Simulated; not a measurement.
# Li4Ga4S8, a composed functional: a self-consistent calculation at fixed positions

Program: an electronic-structure code (development build), plane waves with its own PAW datasets. The cell is strained, with displaced atoms. It was generated, and needn't be a real material. It carries a charge of -1 e.

## Input

Lengths are in Å, energies in eV and positions fractional. Keys for the starting density, mixing and convergence are left out.

```yaml
crystal:
  lattice:
    - [6.620874, 0.009479, -0.020345]
    - [0.011446, 8.06351, 0.025072]
    - [-0.019468, 0.019868, 6.410418]
  atoms:
    - { symbol: Li, position: [0.41059, 0.125719, 0.118662] }
    - { symbol: Li, position: [0.581911, 0.849366, 0.617399] }
    - { symbol: Li, position: [0.06589, 0.659101, 0.621456] }
    - { symbol: Li, position: [0.918802, 0.34943, 0.146048] }
    - { symbol: Ga, position: [0.084751, 0.131851, 0.615039] }
    - { symbol: Ga, position: [0.925524, 0.875622, 0.110154] }
    - { symbol: Ga, position: [0.422372, 0.633652, 0.114865] }
    - { symbol: Ga, position: [0.564751, 0.372515, 0.606981] }
    - { symbol: S, position: [0.089543, 0.639535, 0.01038] }
    - { symbol: S, position: [0.894827, 0.363998, 0.510008] }
    - { symbol: S, position: [0.399694, 0.13399, 0.493994] }
    - { symbol: S, position: [0.592155, 0.876551, 0.997622] }
    - { symbol: S, position: [0.077795, 0.110704, 0.983968] }
    - { symbol: S, position: [0.921689, 0.889662, 0.486676] }
    - { symbol: S, position: [0.441347, 0.618131, 0.500357] }
    - { symbol: S, position: [0.565374, 0.383326, 0.000477] }
kpoints:
  mp_grid: { grid: [3, 3, 3], shift: [0.0, 0.5, 0.0] }
magnetization:
  spin_polarized: false
scf:
  occupations: { method: methfessel_paxton, width: 0.0269 }
  lower_state_search: "off"
hamiltonian:
  pseudopotentials: { kind: paw }
  xc: { exchange: { slater: 0.7, rpbe: 0.3 }, correlation: lyp }
total_charge: -1
basis:
  ecutwfc: 420
```

## Result

- Free energy: -22600.7140 eV per cell, -1412.5446 eV per atom (its zero depends on the PAW datasets)
- Energy extrapolated to zero smearing: -22600.7137 eV per cell
- Valence electrons: 113
- k-points at the start of the run: 14
- Spin: not polarised

Electrons near each atom are the smooth valence density's integral over a sphere (radii in Å: Li 1.40, Ga 1.40, S 1.32). The spheres may overlap, only waves up to 11 Å⁻¹ are summed, and the values aren't ionic charges.

| Atom | Electrons |
|---|---|
| Li 1 | 2.96 |
| Li 2 | 2.97 |
| Li 3 | 2.82 |
| Li 4 | 2.81 |
| Ga 5 | 12.25 |
| Ga 6 | 12.25 |
| Ga 7 | 12.14 |
| Ga 8 | 12.24 |
| S 9 | 5.36 |
| S 10 | 5.37 |
| S 11 | 5.39 |
| S 12 | 5.34 |
| S 13 | 5.38 |
| S 14 | 5.36 |
| S 15 | 5.38 |
| S 16 | 5.30 |

Long-wave Fourier components of the smooth valence density, as the integral over the cell of the density times exp(-iG·r), in electrons:

| h k l | d, Å | Re | Im |
|---|---|---|---|
| 0 1 0 | 8.063 | 1.45 | 0.14 |
| 1 0 0 | 6.621 | -0.91 | -0.96 |
| 0 0 1 | 6.410 | -0.41 | -0.49 |
| 1 1 0 | 5.124 | 23.6 | -0.54 |
| 1 -1 0 | 5.110 | 25.5 | -0.73 |
| 0 1 1 | 5.033 | 17.6 | 20.8 |
| 0 1 -1 | 5.003 | -14.7 | 20.7 |
| 1 0 -1 | 4.620 | 0.35 | -0.58 |
| 1 0 1 | 4.591 | 1.50 | -0.39 |
| 0 2 0 | 4.032 | -3.97 | 0.10 |
| 1 -1 -1 | 4.013 | -8.11 | 7.34 |
| 1 1 -1 | 4.004 | -6.57 | 9.95 |
| 1 1 1 | 4.001 | 7.51 | 8.11 |
| 1 -1 1 | 3.979 | 5.37 | 10.2 |

This state isn't known to be the ground state.
